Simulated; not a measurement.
# MgBr2, a composed functional: a self-consistent calculation at fixed positions

Program: an electronic-structure code (development build), plane waves with its own PAW datasets. The cell is disordered. It was generated, and needn't be a real material.

## Input

Lengths are in Å, energies in eV and positions fractional. Keys for the starting density, mixing and convergence are left out.

```yaml
crystal:
  lattice:
    - [4.057703, -0.63613, 0.457275]
    - [2.539581, 4.691219, 0.573467]
    - [-0.387559, 0.246338, 3.968083]
  atoms:
    - { symbol: Mg, position: [0.286312, 0.98334, 0.866413] }
    - { symbol: Br, position: [0.545005, 0.433474, 0.599636] }
    - { symbol: Br, position: [0.989798, 0.546483, 0.086685] }
kpoints:
  mp_grid: { grid: [5, 4, 5], shift: [0.0, 0.0, 0.5] }
magnetization:
  spin_polarized: false
scf:
  occupations: { method: fermi_dirac }
  lower_state_search: "off"
hamiltonian:
  pseudopotentials: { kind: paw }
  xc:
    exchange: { pbe: { weight: 1.0, kappa: 0.58, mu: 0.1453 } }
    correlation: { pbe: { weight: 1.0, beta: 0.0405 } }
basis:
  ecutwfc: 420
```

## Result

- Free energy: -7413.4328 eV per cell, -2471.1443 eV per atom (its zero depends on the PAW datasets)
- Energy extrapolated to zero smearing: -7413.3912 eV per cell
- Valence electrons: 24
- k-points at the start of the run: 51
- Spin: not polarised

Electrons near each atom are the smooth valence density's integral over a sphere (radii in Å: Mg 1.40, Br 1.40). The spheres may overlap, only waves up to 11 Å⁻¹ are summed, and the values aren't ionic charges.

| Atom | Electrons |
|---|---|
| Mg 1 | 8.54 |
| Br 2 | 6.05 |
| Br 3 | 6.05 |

Long-wave Fourier components of the smooth valence density, as its integral over the cell times exp(-iG·r), in electrons:

| h k l | d, Å | Re | Im |
|---|---|---|---|
| 0 1 0 | 5.005 | -1.38 | 0.27 |
| 0 0 1 | 3.966 | 5.40 | 6.11 |
| 1 0 0 | 3.881 | -1.59 | -6.04 |
| 1 1 0 | 3.755 | -0.86 | -6.04 |
| 0 1 1 | 3.307 | 5.34 | 7.75 |
| 0 1 -1 | 2.942 | 3.85 | -2.92 |
| 1 0 -1 | 2.825 | -1.57 | -1.01 |
| 1 1 1 | 2.804 | 0.53 | -2.28 |
| 1 0 1 | 2.725 | 7.37 | -8.46 |
| 1 -1 0 | 2.657 | -2.55 | -8.47 |
| 1 1 -1 | 2.655 | -9.15 | -6.00 |
| 1 2 0 | 2.538 | -0.09 | -8.48 |
| 0 2 0 | 2.503 | 8.93 | 1.68 |
| 1 -1 -1 | 2.303 | -8.08 | -3.44 |

This state isn't known to be the ground state.
